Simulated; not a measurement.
# Hg2Tb2, PBE +U: a self-consistent calculation at fixed positions

Program: an electronic-structure code (development build), plane waves with its own PAW datasets. The cell is a known structure type with other elements put in, at an estimated volume. It was generated, and needn't be a real material.

## Input

Lengths are in Å, energies in eV and positions fractional. Keys for the starting density, mixing and convergence are left out.

```yaml
crystal:
  lattice:
    - [3.74267301, 0.0, 0.0]
    - [0.0, 3.74267301, 0.0]
    - [0.0, 0.0, 7.48534602]
  atoms:
    - { symbol: Hg, position: [0.5, 0.5, 0.25] }
    - { symbol: Hg, position: [0.5, 0.5, 0.75] }
    - { symbol: Tb, position: [0.0, 0.0, 0.0] }
    - { symbol: Tb, position: [0.0, 0.0, 0.5] }
kpoints:
  mp_grid: { grid: [5, 5, 3], shift: [0.5, 0.5, 0.5] }
magnetization:
  spin_polarized: true
scf:
  occupations: { method: fermi_dirac }
hamiltonian:
  pseudopotentials: { kind: paw }
  xc: pbe
  hubbard:
    projectors: all-electron-ortho-atomic
    sites: [{ species: Tb, l: f, u_eff: 4.93 }]
basis:
  ecutwfc: 420
```

## Result

- Free energy: -47515.7368 eV per cell, -11878.9342 eV per atom (its zero depends on the PAW datasets)
- Energy extrapolated to zero smearing: -47515.6793 eV per cell
- Valence electrons: 78
- k-points at the start of the run: 38 (the crystal's symmetry wasn't imposed)
- Spin: collinear
- Total spin moment of the cell: about 13.2 μB

Electrons near each atom are the smooth valence density's integral over a sphere (radii in Å: Hg 1.40, Tb 1.40). The spheres may overlap, only waves up to 11 Å⁻¹ are summed, and the values aren't ionic charges. The spin moments are the program's own, from other spheres that don't overlap.

| Atom | Electrons | Spin moment, μB |
|---|---|---|
| Hg 1 | 18.67 | 0.03 |
| Hg 2 | 18.67 | 0.03 |
| Tb 3 | 16.64 | 6.28 |
| Tb 4 | 16.64 | 6.28 |

Long-wave Fourier components of the smooth valence density, as its integral over the cell times exp(-iG·r), in electrons:

| h k l | d, Å | Re | Im |
|---|---|---|---|
| 0 0 2 | 3.743 | -2.70 | 0.00 |
| 0 1 0 | 3.743 | -2.70 | 0.00 |
| 1 0 0 | 3.743 | -2.70 | 0.00 |
| 0 1 2 | 2.647 | 42.7 | 0.00 |
| 0 1 -2 | 2.647 | 42.7 | 0.00 |
| 1 0 2 | 2.647 | 42.7 | 0.00 |
| 1 0 -2 | 2.647 | 42.7 | 0.00 |
| 1 1 0 | 2.647 | 42.7 | 0.00 |
| 1 -1 0 | 2.647 | 42.7 | 0.00 |
| 1 1 2 | 2.161 | -0.41 | 0.00 |
| 1 1 -2 | 2.161 | -0.41 | 0.00 |
| 1 -1 2 | 2.161 | -0.41 | 0.00 |
| 1 -1 -2 | 2.161 | -0.41 | 0.00 |
| 0 0 4 | 1.871 | 27.6 | 0.00 |

This state isn't known to be the ground state. An open f shell has many self-consistent states, and a run often ends in a higher one.
